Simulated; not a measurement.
# Au2La2Sb2, PBE: a self-consistent calculation at fixed positions

Program: an electronic-structure code (development build), plane waves with its own PAW datasets. The cell is a known structure type with other elements put in, at an estimated volume. It was generated, and needn't be a real material.

## Input

Lengths are in Å, energies in eV and positions fractional. Keys for the starting density, mixing and convergence are left out.

```yaml
crystal:
  lattice:
    - [2.33794, 4.049428, 0.0]
    - [-2.33794, 4.049428, 0.0]
    - [0.0, 0.0, 7.907171]
  atoms:
    - { symbol: Au, position: [0.3333, 0.3334, 0.25] }
    - { symbol: Au, position: [0.6666, 0.6667, 0.75] }
    - { symbol: La, position: [0.0, 0.0, 0.0] }
    - { symbol: La, position: [0.0, 0.0, 0.5] }
    - { symbol: Sb, position: [0.3333, 0.3334, 0.75] }
    - { symbol: Sb, position: [0.6666, 0.6667, 0.25] }
kpoints:
  mp_grid: { grid: [5, 5, 3], shift: [0.0, 0.0, 0.5] }
magnetization:
  spin_polarized: false
scf:
  occupations: { method: fermi_dirac, width: 0.0546 }
  lower_state_search: "off"
hamiltonian:
  pseudopotentials: { kind: paw }
  xc: pbe
basis:
  ecutwfc: 420
```

## Result

- Free energy: -51773.0581 eV per cell, -8628.8430 eV per atom (its zero depends on the PAW datasets)
- Energy extrapolated to zero smearing: -51773.0395 eV per cell
- Valence electrons: 90
- k-points at the start of the run: 18
- Spin: not polarised

Electrons near each atom are the smooth valence density's integral over a sphere (radii in Å: Au 1.40, La 1.40, Sb 1.40). The spheres may overlap, only waves up to 11 Å⁻¹ are summed, and the values aren't ionic charges.

| Atom | Electrons |
|---|---|
| Au 1 | 17.98 |
| Au 2 | 17.98 |
| La 3 | 8.22 |
| La 4 | 8.22 |
| Sb 5 | 13.31 |
| Sb 6 | 13.31 |

Long-wave Fourier components of the smooth valence density, as its integral over the cell times exp(-iG·r), in electrons:

| h k l | d, Å | Re | Im |
|---|---|---|---|
| 0 1 0 | 4.049 | -13.4 | 0.01 |
| 1 0 0 | 4.049 | -13.4 | -0.01 |
| 1 1 0 | 4.049 | -13.4 | 0.00 |
| 0 0 2 | 3.954 | -38.2 | 0.00 |
| 0 1 1 | 3.604 | -5.66 | 0.00 |
| 0 1 -1 | 3.604 | 5.66 | 0.00 |
| 1 0 1 | 3.604 | -5.66 | 0.00 |
| 1 0 -1 | 3.604 | 5.66 | 0.00 |
| 1 1 1 | 3.604 | 5.66 | 0.00 |
| 1 1 -1 | 3.604 | -5.66 | 0.00 |
| 0 1 2 | 2.829 | 26.5 | -0.01 |
| 0 1 -2 | 2.829 | 26.5 | -0.01 |
| 1 0 2 | 2.829 | 26.5 | 0.01 |
| 1 0 -2 | 2.829 | 26.5 | 0.01 |

This state isn't known to be the ground state.
